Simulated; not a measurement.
# RbO3Cl, a composed functional: a self-consistent calculation at fixed positions

Program: an electronic-structure code (development build), plane waves with its own PAW datasets. The cell is strained, with displaced atoms. It was generated, and needn't be a real material.

## Input

Lengths are in Å, energies in eV and positions fractional. Keys for the starting density, mixing and convergence are left out.

```yaml
crystal:
  lattice:
    - [2.956985, 1.718419, 2.574907]
    - [-3.028767, 1.667515, 2.688025]
    - [-0.079976, -3.44958, 2.672551]
  atoms:
    - { symbol: Rb, position: [0.036595, 0.974942, 0.991915] }
    - { symbol: O, position: [0.508866, 0.12181, 0.541006] }
    - { symbol: O, position: [0.49587, 0.517271, 0.152733] }
    - { symbol: O, position: [0.125602, 0.506212, 0.53448] }
    - { symbol: Cl, position: [0.491248, 0.48406, 0.45859] }
kpoints:
  mp_grid: { grid: [4, 4, 4], shift: [0.0, 0.0, 0.5] }
magnetization:
  spin_polarized: false
scf:
  occupations: { method: fermi_dirac }
  lower_state_search: "off"
hamiltonian:
  pseudopotentials: { kind: paw }
  xc:
    exchange: { pbe: { weight: 1.0, kappa: 0.665, mu: 0.1237 } }
    correlation: pbe
basis:
  ecutwfc: 420
```

## Result

- Free energy: -5939.5550 eV per cell, -1187.9110 eV per atom (its zero depends on the PAW datasets)
- Energy extrapolated to zero smearing: -5939.5550 eV per cell
- Valence electrons: 34
- k-points at the start of the run: 32
- Spin: not polarised

Electrons near each atom are the smooth valence density's integral over a sphere (radii in Å: Rb 1.40, O 0.95, Cl 1.28). The spheres may overlap, only waves up to 11 Å⁻¹ are summed, and the values aren't ionic charges.

| Atom | Electrons |
|---|---|
| Rb 1 | 7.47 |
| O 2 | 5.73 |
| O 3 | 6.17 |
| O 4 | 5.74 |
| Cl 5 | 9.09 |

Long-wave Fourier components of the smooth valence density, as the integral over the cell of the density times exp(-iG·r), in electrons:

| h k l | d, Å | Re | Im |
|---|---|---|---|
| 0 1 0 | 4.359 | -5.29 | -2.38 |
| 0 0 1 | 4.345 | -5.79 | -2.60 |
| 1 0 0 | 4.274 | -5.46 | -5.14 |
| 0 1 1 | 3.219 | 7.51 | 8.91 |
| 1 1 0 | 3.117 | 5.92 | 6.49 |
| 1 0 1 | 3.101 | 6.56 | 6.23 |
| 1 0 -1 | 2.996 | 5.19 | -2.20 |
| 1 -1 0 | 2.991 | 4.72 | -0.98 |
| 0 1 -1 | 2.953 | 4.62 | -0.44 |
| 1 1 1 | 2.643 | 7.08 | -11.6 |
| 1 -1 -1 | 2.505 | 7.90 | 4.01 |
| 1 1 -1 | 2.434 | 9.42 | -1.34 |
| 1 -1 1 | 2.425 | 8.67 | -5.64 |
| 0 2 0 | 2.179 | 10.6 | -3.49 |

This state isn't known to be the ground state.
